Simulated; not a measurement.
# NaScO2, PBE: a self-consistent calculation at fixed positions

Program: an electronic-structure code (development build), plane waves with its own PAW datasets. The cell matches entry 1537430 of the Crystallography Open Database, at 0.979 times its volume per atom.

## Input

Lengths are in Å, energies in eV and positions fractional. Keys for the starting density, mixing and convergence are left out.

```yaml
crystal:
  lattice:
    - [3.144158, 0.0, 0.0]
    - [-1.572079, 2.722925, 0.0]
    - [0.0, -1.81528, 5.385916]
  atoms:
    - { symbol: Na, position: [0.5, 0.0, 0.5] }
    - { symbol: Sc, position: [0.0, 0.0, 0.0] }
    - { symbol: O, position: [0.262, 0.524, 0.786] }
    - { symbol: O, position: [0.738, 0.476, 0.214] }
kpoints:
  mp_grid: { grid: [7, 7, 4], shift: [0.0, 0.5, 0.0] }
magnetization:
  spin_polarized: false
scf:
  occupations: { method: fermi_dirac }
  lower_state_search: "off"
hamiltonian:
  pseudopotentials: { kind: paw }
  xc: pbe
basis:
  ecutwfc: 420
```

## Result

- Free energy: -4763.4753 eV per cell, -1190.8688 eV per atom (its zero depends on the PAW datasets)
- Energy extrapolated to zero smearing: -4763.4753 eV per cell
- Valence electrons: 32
- k-points at the start of the run: 60
- Spin: not polarised

Electrons near each atom are the smooth valence density's integral over a sphere (radii in Å: Na 1.40, Sc 1.40, O 0.95). The spheres may overlap, only waves up to 11 Å⁻¹ are summed, and the values aren't ionic charges.

| Atom | Electrons |
|---|---|
| Na 1 | 8.52 |
| Sc 2 | 10.00 |
| O 3 | 5.71 |
| O 4 | 5.71 |

Long-wave Fourier components of the smooth valence density, as its integral over the cell times exp(-iG·r), in electrons:

| h k l | d, Å | Re | Im |
|---|---|---|---|
| 0 0 1 | 5.386 | 3.42 | 0.00 |
| 0 0 2 | 2.693 | 4.54 | 0.00 |
| 0 1 -1 | 2.685 | -1.30 | 0.00 |
| 1 0 0 | 2.685 | -1.30 | 0.00 |
| 1 -1 0 | 2.685 | -1.30 | 0.00 |
| 0 1 0 | 2.580 | 3.70 | 0.00 |
| 1 0 -1 | 2.580 | 3.70 | 0.00 |
| 1 -1 1 | 2.580 | 3.70 | 0.00 |
| 0 1 -2 | 2.258 | 17.4 | 0.00 |
| 1 0 1 | 2.258 | 17.4 | 0.00 |
| 1 -1 -1 | 2.258 | 17.4 | 0.00 |
| 1 0 -2 | 2.082 | -3.55 | 0.00 |
| 1 -1 2 | 2.082 | -3.55 | 0.00 |
| 0 1 1 | 2.082 | -3.55 | 0.00 |

This state isn't known to be the ground state.
